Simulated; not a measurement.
# FeO3Ba, a composed functional: a self-consistent calculation at fixed positions

Program: an electronic-structure code (development build), plane waves with its own PAW datasets. The cell matches entry 4124844 of the Crystallography Open Database, at 1.024 times its volume per atom.

## Input

Lengths are in Å, energies in eV and positions fractional. Keys for the starting density, mixing and convergence are left out.

```yaml
crystal:
  lattice:
    - [4.052539, 0.0, 0.0]
    - [0.0, 4.052539, 0.0]
    - [0.0, 0.0, 4.052539]
  atoms:
    - { symbol: Fe, position: [0.5, 0.5, 0.5] }
    - { symbol: O, position: [0.5, 0.5, 0.0] }
    - { symbol: O, position: [0.0, 0.5, 0.5] }
    - { symbol: O, position: [0.5, 0.0, 0.5] }
    - { symbol: Ba, position: [0.0, 0.0, 0.0] }
kpoints:
  mp_grid: { grid: [5, 5, 5], shift: [0.5, 0.5, 0.5] }
magnetization:
  spin_polarized: false
scf:
  occupations: { method: fermi_dirac, width: 0.0519 }
  lower_state_search: "off"
hamiltonian:
  pseudopotentials: { kind: paw }
  xc:
    exchange: { pbe: { weight: 1.0, kappa: 0.788, mu: 0.1833 } }
    correlation: pbesol
basis:
  ecutwfc: 420
```

## Result

- Free energy: -12094.0432 eV per cell, -2418.8086 eV per atom (its zero depends on the PAW datasets)
- Energy extrapolated to zero smearing: -12094.0017 eV per cell
- Valence electrons: 44
- k-points at the start of the run: 10
- Spin: not polarised

Electrons near each atom are the smooth valence density's integral over a sphere (radii in Å: Fe 1.40, O 0.95, Ba 1.40). The spheres may overlap, only waves up to 11 Å⁻¹ are summed, and the values aren't ionic charges.

| Atom | Electrons |
|---|---|
| Fe 1 | 15.92 |
| O 2 | 5.56 |
| O 3 | 5.56 |
| O 4 | 5.56 |
| Ba 5 | 7.41 |

Long-wave Fourier components of the smooth valence density, as its integral over the cell times exp(-iG·r), in electrons:

| h k l | d, Å | Re | Im |
|---|---|---|---|
| 0 0 1 | 4.053 | -12.7 | 0.00 |
| 0 1 0 | 4.053 | -12.7 | 0.00 |
| 1 0 0 | 4.053 | -12.7 | 0.00 |
| 0 1 1 | 2.866 | 9.74 | 0.00 |
| 0 1 -1 | 2.866 | 9.74 | 0.00 |
| 1 0 1 | 2.866 | 9.74 | 0.00 |
| 1 0 -1 | 2.866 | 9.74 | 0.00 |
| 1 1 0 | 2.866 | 9.74 | 0.00 |
| 1 -1 0 | 2.866 | 9.74 | 0.00 |
| 1 1 1 | 2.340 | 3.15 | 0.00 |
| 1 1 -1 | 2.340 | 3.15 | 0.00 |
| 1 -1 1 | 2.340 | 3.15 | 0.00 |
| 1 -1 -1 | 2.340 | 3.15 | 0.00 |
| 0 0 2 | 2.026 | 18.5 | 0.00 |

This state isn't known to be the ground state.
